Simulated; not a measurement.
# K2S4Ga2Ir3Se, PBE: a self-consistent calculation at fixed positions

Program: an electronic-structure code (development build), plane waves with its own PAW datasets. The cell is a stack of two films. It was generated, and needn't be a real material.

## Input

Lengths are in Å, energies in eV and positions fractional. Keys for the starting density, mixing and convergence are left out.

```yaml
crystal:
  lattice:
    - [3.921288, 0.006701, -0.01767]
    - [-0.91231, 3.6838, 0.021093]
    - [-0.08727, 0.089339, 19.121377]
  atoms:
    - { symbol: K, position: [0.885834, 0.219, 0.049657] }
    - { symbol: K, position: [0.563436, 0.54229, 0.407618] }
    - { symbol: S, position: [0.555104, 0.55695, 0.155313] }
    - { symbol: S, position: [0.24422, 0.895734, 0.51498] }
    - { symbol: S, position: [0.926911, 0.243688, 0.30123] }
    - { symbol: S, position: [0.58713, 0.544911, 0.662657] }
    - { symbol: Ga, position: [0.250699, 0.894537, 0.230831] }
    - { symbol: Ga, position: [0.909827, 0.229453, 0.58603] }
    - { symbol: Ir, position: [0.335936, 0.507177, 0.793801] }
    - { symbol: Ir, position: [0.357311, 0.015269, 0.931023] }
    - { symbol: Ir, position: [0.831035, 0.987669, 0.79531] }
    - { symbol: Se, position: [0.837457, 0.502254, 0.928877] }
kpoints:
  mp_grid: { grid: [5, 5, 1], shift: [0.0, 0.0, 0.0] }
magnetization:
  spin_polarized: false
scf:
  occupations: { method: fermi_dirac }
  lower_state_search: "off"
hamiltonian:
  pseudopotentials: { kind: paw }
  xc: pbe
total_charge: -1
basis:
  ecutwfc: 420
```

## Result

- Free energy: -55513.9306 eV per cell, -4626.1609 eV per atom (its zero depends on the PAW datasets)
- Energy extrapolated to zero smearing: -55513.8119 eV per cell
- Valence electrons: 136
- k-points at the start of the run: 13
- Spin: not polarised

Electrons near each atom are the smooth valence density's integral over a sphere (radii in Å: K 1.40, S 1.32, Ga 1.40, Ir 1.40, Se 1.40). The spheres may overlap, only waves up to 11 Å⁻¹ are summed, and the values aren't ionic charges.

| Atom | Electrons |
|---|---|
| K 1 | 8.05 |
| K 2 | 7.91 |
| S 3 | 5.25 |
| S 4 | 5.26 |
| S 5 | 5.26 |
| S 6 | 5.14 |
| Ga 7 | 11.70 |
| Ga 8 | 11.71 |
| Ir 9 | 15.96 |
| Ir 10 | 15.95 |
| Ir 11 | 15.94 |
| Se 12 | 15.28 |

Long-wave Fourier components of the smooth valence density, as its integral over the cell times exp(-iG·r), in electrons:

| h k l | d, Å | Re | Im |
|---|---|---|---|
| 0 0 1 | 19.120 | 22.8 | 27.5 |
| 0 0 2 | 9.560 | -6.94 | 22.2 |
| 0 0 3 | 6.373 | -13.3 | 21.2 |
| 0 0 4 | 4.780 | 7.49 | -2.54 |
| 0 0 5 | 3.824 | 22.3 | 14.5 |
| 1 0 0 | 3.808 | 2.90 | 3.96 |
| 1 0 -1 | 3.739 | 8.66 | -2.56 |
| 1 0 1 | 3.730 | -10.5 | 2.46 |
| 0 1 0 | 3.685 | 0.50 | -6.75 |
| 0 1 1 | 3.625 | 8.35 | -3.54 |
| 0 1 -1 | 3.612 | -3.29 | 5.60 |
| 1 0 -2 | 3.546 | 2.77 | 18.6 |
| 1 0 2 | 3.530 | 7.15 | 2.59 |
| 0 1 2 | 3.449 | -10.4 | -15.9 |

This state isn't known to be the ground state.
